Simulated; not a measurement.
# GaSnHBa, r2SCAN with spin-orbit coupling: a self-consistent calculation at fixed positions

Program: an electronic-structure code (development build), plane waves with its own PAW datasets. The cell is a crystal's, with a point defect. It was generated, and needn't be a real material.

## Input

Lengths are in Å, energies in eV and positions fractional. Keys for the starting density, mixing and convergence are left out.

```yaml
crystal:
  lattice:
    - [4.68247, -0.033526, 0.007144]
    - [-2.37027, 4.068975, -0.007391]
    - [0.008442, -0.005211, 5.512215]
  atoms:
    - { symbol: Ga, position: [0.666274, 0.336056, 0.588166] }
    - { symbol: Sn, position: [0.664567, 0.328783, 0.909165] }
    - { symbol: H, position: [0.338442, 0.673136, 0.451966] }
    - { symbol: Ba, position: [0.995343, 0.003673, 0.008771] }
kpoints:
  mp_grid: { grid: [5, 5, 3], shift: [0.0, 0.5, 0.5] }
magnetization:
  noncollinear: true
  spin_orbit: true
scf:
  occupations: { method: fermi_dirac }
hamiltonian:
  pseudopotentials: { kind: paw_fr }
  xc: r2scan
basis:
  ecutwfc: 500
```

## Result

- Free energy: -15772.2579 eV per cell, -3943.0645 eV per atom (its zero depends on the PAW datasets)
- Energy extrapolated to zero smearing: -15772.2428 eV per cell
- Valence electrons: 38
- k-points at the start of the run: 38
- Spin: spinor wavefunctions, with every site's spin moment under 0.01 μB

Electrons near each atom are the smooth valence density's integral over a sphere (radii in Å: Ga 1.40, Sn 1.40, H 0.66, Ba 1.40). The spheres may overlap, only waves up to 11 Å⁻¹ are summed, and the values aren't ionic charges.

| Atom | Electrons |
|---|---|
| Ga 1 | 13.28 |
| Sn 2 | 13.68 |
| H 3 | 0.49 |
| Ba 4 | 7.62 |

Long-wave Fourier components of the smooth valence density, as the integral over the cell of the density times exp(-iG·r), in electrons:

| h k l | d, Å | Re | Im |
|---|---|---|---|
| 0 0 1 | 5.512 | 6.18 | 11.7 |
| 1 -1 0 | 4.080 | -5.53 | -16.9 |
| 0 1 0 | 4.052 | -5.43 | -17.2 |
| 1 0 0 | 4.029 | -5.73 | 17.1 |
| 1 -1 1 | 3.285 | 13.1 | -4.79 |
| 1 -1 -1 | 3.273 | -4.28 | 5.21 |
| 0 1 -1 | 3.268 | -3.78 | 4.58 |
| 0 1 1 | 3.262 | 13.6 | -5.36 |
| 1 0 1 | 3.255 | -4.02 | -4.88 |
| 1 0 -1 | 3.250 | 13.1 | 5.22 |
| 0 0 2 | 2.756 | 10.2 | -0.81 |
| 1 -2 0 | 2.354 | 16.4 | 0.17 |
| 2 -1 0 | 2.341 | 16.3 | 0.30 |
| 1 1 0 | 2.325 | 16.2 | 0.13 |

This state isn't known to be the ground state.
